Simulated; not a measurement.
# Bi4MnS7, PBE: a self-consistent calculation at fixed positions

Program: an electronic-structure code (development build), plane waves with its own PAW datasets. The cell is strained, with displaced atoms. It was generated, and needn't be a real material.

## Input

Lengths are in Å, energies in eV and positions fractional. Keys for the starting density, mixing and convergence are left out.

```yaml
crystal:
  lattice:
    - [-0.00323, 4.007557, -0.005124]
    - [6.511723, -2.009033, 0.006023]
    - [3.031372, 0.012314, -11.610425]
  atoms:
    - { symbol: Bi, position: [0.104991, 0.232257, 0.082901] }
    - { symbol: Bi, position: [0.858466, 0.770753, 0.906371] }
    - { symbol: Bi, position: [0.371447, 0.67693, 0.337192] }
    - { symbol: Bi, position: [0.652138, 0.366429, 0.654019] }
    - { symbol: Mn, position: [0.985151, 0.978123, 0.511744] }
    - { symbol: S, position: [0.943593, 0.925022, 0.315003] }
    - { symbol: S, position: [0.054064, 0.089058, 0.724985] }
    - { symbol: S, position: [0.258316, 0.501869, 0.834541] }
    - { symbol: S, position: [0.762802, 0.488506, 0.148651] }
    - { symbol: S, position: [0.393936, 0.752776, 0.543811] }
    - { symbol: S, position: [0.650164, 0.299684, 0.448754] }
    - { symbol: S, position: [0.481098, 0.983233, 0.003646] }
kpoints:
  mp_grid: { grid: [5, 3, 2], shift: [0.0, 0.5, 0.0] }
magnetization:
  spin_polarized: false
scf:
  occupations: { method: fermi_dirac }
  lower_state_search: "off"
hamiltonian:
  pseudopotentials: { kind: paw }
  xc: pbe
basis:
  ecutwfc: 420
```

## Result

- Free energy: -59800.5391 eV per cell, -4983.3783 eV per atom (its zero depends on the PAW datasets)
- Energy extrapolated to zero smearing: -59800.4069 eV per cell
- Valence electrons: 117
- k-points at the start of the run: 16
- Spin: not polarised

Electrons near each atom are the smooth valence density's integral over a sphere (radii in Å: Bi 1.40, Mn 1.40, S 1.32). The spheres may overlap, only waves up to 11 Å⁻¹ are summed, and the values aren't ionic charges.

| Atom | Electrons |
|---|---|
| Bi 1 | 12.56 |
| Bi 2 | 12.62 |
| Bi 3 | 12.75 |
| Bi 4 | 12.65 |
| Mn 5 | 14.11 |
| S 6 | 5.41 |
| S 7 | 5.33 |
| S 8 | 5.15 |
| S 9 | 5.15 |
| S 10 | 5.28 |
| S 11 | 5.18 |
| S 12 | 5.23 |

Long-wave Fourier components of the smooth valence density, as its integral over the cell times exp(-iG·r), in electrons:

| h k l | d, Å | Re | Im |
|---|---|---|---|
| 0 0 1 | 11.612 | -7.86 | 1.80 |
| 0 1 0 | 6.300 | 4.67 | 3.80 |
| 0 1 1 | 6.235 | 0.68 | -4.02 |
| 0 0 2 | 5.806 | 15.3 | 0.04 |
| 0 1 -1 | 5.031 | -9.89 | -2.46 |
| 0 1 2 | 4.934 | -14.8 | 2.55 |
| 0 0 3 | 3.871 | 2.93 | 0.19 |
| 1 -1 0 | 3.821 | 19.8 | 1.21 |
| 0 1 -2 | 3.817 | 46.7 | -1.03 |
| 1 0 0 | 3.817 | 11.4 | 3.91 |
| 0 1 3 | 3.746 | -30.8 | 0.65 |
| 1 0 1 | 3.714 | -3.86 | -0.51 |
| 1 -1 -1 | 3.712 | -10.6 | -1.32 |
| 1 -1 1 | 3.553 | 14.4 | 6.38 |

This state isn't known to be the ground state.
